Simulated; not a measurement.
# Fe4Na4O8, PBE: a self-consistent calculation at fixed positions

Program: an electronic-structure code (development build), plane waves with its own PAW datasets. The cell is strained, with displaced atoms. It was generated, and needn't be a real material.

## Input

Lengths are in Å, energies in eV and positions fractional. Keys for the starting density, mixing and convergence are left out.

```yaml
crystal:
  lattice:
    - [5.646643, 0.090532, 0.064512]
    - [0.1139, 6.860759, -0.17377]
    - [0.061157, -0.130937, 5.279097]
  atoms:
    - { symbol: Fe, position: [0.057919, 0.134021, 0.001586] }
    - { symbol: Fe, position: [0.941862, 0.863425, 0.505303] }
    - { symbol: Fe, position: [0.434434, 0.633701, 0.49913] }
    - { symbol: Fe, position: [0.56127, 0.374593, 0.000844] }
    - { symbol: Na, position: [0.412928, 0.156249, 0.486462] }
    - { symbol: Na, position: [0.575321, 0.850493, 0.986135] }
    - { symbol: Na, position: [0.077167, 0.653312, 0.980982] }
    - { symbol: Na, position: [0.912864, 0.350716, 0.506029] }
    - { symbol: O, position: [0.053014, 0.087703, 0.337652] }
    - { symbol: O, position: [0.958977, 0.924506, 0.832071] }
    - { symbol: O, position: [0.454345, 0.588173, 0.835086] }
    - { symbol: O, position: [0.534308, 0.423578, 0.333195] }
    - { symbol: O, position: [0.385074, 0.151884, 0.924412] }
    - { symbol: O, position: [0.616591, 0.849141, 0.433826] }
    - { symbol: O, position: [0.114209, 0.650414, 0.406737] }
    - { symbol: O, position: [0.876348, 0.340006, 0.927013] }
kpoints:
  mp_grid: { grid: [3, 3, 4], shift: [0.5, 0.0, 0.0] }
magnetization:
  spin_polarized: false
scf:
  occupations: { method: fermi_dirac }
  lower_state_search: "off"
hamiltonian:
  pseudopotentials: { kind: paw }
  xc: pbe
basis:
  ecutwfc: 420
```

## Result

- Free energy: -28406.4557 eV per cell, -1775.4035 eV per atom (its zero depends on the PAW datasets)
- Energy extrapolated to zero smearing: -28406.2361 eV per cell
- Valence electrons: 148
- k-points at the start of the run: 19
- Spin: not polarised

Electrons near each atom are the smooth valence density's integral over a sphere (radii in Å: Fe 1.40, Na 1.40, O 0.95). The spheres may overlap, only waves up to 11 Å⁻¹ are summed, and the values aren't ionic charges.

| Atom | Electrons |
|---|---|
| Fe 1 | 17.05 |
| Fe 2 | 16.90 |
| Fe 3 | 17.02 |
| Fe 4 | 16.94 |
| Na 5 | 8.50 |
| Na 6 | 8.52 |
| Na 7 | 8.50 |
| Na 8 | 8.52 |
| O 9 | 5.68 |
| O 10 | 5.76 |
| O 11 | 5.71 |
| O 12 | 5.78 |
| O 13 | 5.64 |
| O 14 | 5.64 |
| O 15 | 5.68 |
| O 16 | 5.71 |

Long-wave Fourier components of the smooth valence density, as its integral over the cell times exp(-iG·r), in electrons:

| h k l | d, Å | Re | Im |
|---|---|---|---|
| 0 1 0 | 6.851 | -0.61 | 0.37 |
| 1 0 0 | 5.643 | -0.01 | -0.95 |
| 0 0 1 | 5.273 | 0.04 | 1.16 |
| 1 1 0 | 4.429 | 27.3 | -0.89 |
| 1 -1 0 | 4.286 | 26.3 | 0.09 |
| 0 1 -1 | 4.285 | 2.95 | -25.4 |
| 0 1 1 | 4.080 | -2.88 | -23.5 |
| 1 0 1 | 3.900 | -1.65 | 1.71 |
| 1 0 -1 | 3.807 | 1.20 | -0.03 |
| 0 2 0 | 3.426 | -10.6 | -0.66 |
| 1 1 -1 | 3.415 | 1.62 | -9.35 |
| 1 -1 1 | 3.411 | -1.85 | -8.42 |
| 1 1 1 | 3.369 | 0.53 | -8.71 |
| 1 -1 -1 | 3.247 | 1.34 | -6.84 |

This state isn't known to be the ground state.
